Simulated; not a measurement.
# Cl6Si2, PBEsol: a self-consistent calculation at fixed positions

Program: an electronic-structure code (development build), plane waves with its own PAW datasets. The cell is a known structure type with other elements put in, at an estimated volume. It was generated, and needn't be a real material.

## Input

Lengths are in Å, energies in eV and positions fractional. Keys for the starting density, mixing and convergence are left out.

```yaml
crystal:
  lattice:
    - [3.202365, 5.522676, 0.0]
    - [3.202365, -5.522676, 0.0]
    - [2.298662, 0.0, -6.87477]
  atoms:
    - { symbol: Cl, position: [0.7416, 0.7416, 0.7428] }
    - { symbol: Cl, position: [0.2584, 0.2584, 0.2572] }
    - { symbol: Cl, position: [0.42083, 0.10837, 0.7701] }
    - { symbol: Cl, position: [0.89163, 0.57917, 0.2299] }
    - { symbol: Cl, position: [0.57917, 0.89163, 0.2299] }
    - { symbol: Cl, position: [0.10837, 0.42083, 0.7701] }
    - { symbol: Si, position: [0.4523, 0.4523, 0.6622] }
    - { symbol: Si, position: [0.5477, 0.5477, 0.3378] }
kpoints:
  mp_grid: { grid: [4, 4, 3], shift: [0.5, 0.5, 0.0] }
magnetization:
  spin_polarized: false
scf:
  occupations: { method: cold, width: 0.0121 }
  lower_state_search: "off"
hamiltonian:
  pseudopotentials: { kind: paw }
  xc: pbesol
basis:
  ecutwfc: 420
```

## Result

- Free energy: -7616.5583 eV per cell, -952.0698 eV per atom (its zero depends on the PAW datasets)
- Energy extrapolated to zero smearing: -7616.5583 eV per cell
- Valence electrons: 50
- k-points at the start of the run: 16
- Spin: not polarised

Electrons near each atom are the smooth valence density's integral over a sphere (radii in Å: Cl 1.28, Si 1.40). The spheres may overlap, only waves up to 11 Å⁻¹ are summed, and the values aren't ionic charges.

| Atom | Electrons |
|---|---|
| Cl 1 | 6.21 |
| Cl 2 | 6.21 |
| Cl 3 | 6.22 |
| Cl 4 | 6.22 |
| Cl 5 | 6.22 |
| Cl 6 | 6.22 |
| Si 7 | 3.96 |
| Si 8 | 3.96 |

Long-wave Fourier components of the smooth valence density, as its integral over the cell times exp(-iG·r), in electrons:

| h k l | d, Å | Re | Im |
|---|---|---|---|
| 0 0 1 | 6.875 | -0.65 | 0.00 |
| 1 -1 0 | 5.523 | 7.80 | 0.00 |
| 0 1 0 | 5.322 | -6.47 | 0.00 |
| 1 0 0 | 5.322 | -6.47 | 0.00 |
| 0 1 1 | 4.922 | 4.44 | 0.00 |
| 1 0 1 | 4.922 | 4.44 | 0.00 |
| 1 -1 1 | 4.306 | -3.44 | 0.00 |
| 1 -1 -1 | 4.306 | -3.44 | 0.00 |
| 0 1 -1 | 3.736 | -0.18 | 0.00 |
| 1 0 -1 | 3.736 | -0.18 | 0.00 |
| 0 0 2 | 3.437 | -25.0 | 0.00 |
| 0 1 2 | 3.341 | 4.51 | 0.00 |
| 1 0 2 | 3.341 | 4.51 | 0.00 |
| 1 1 1 | 3.175 | -5.54 | 0.00 |

This state isn't known to be the ground state.
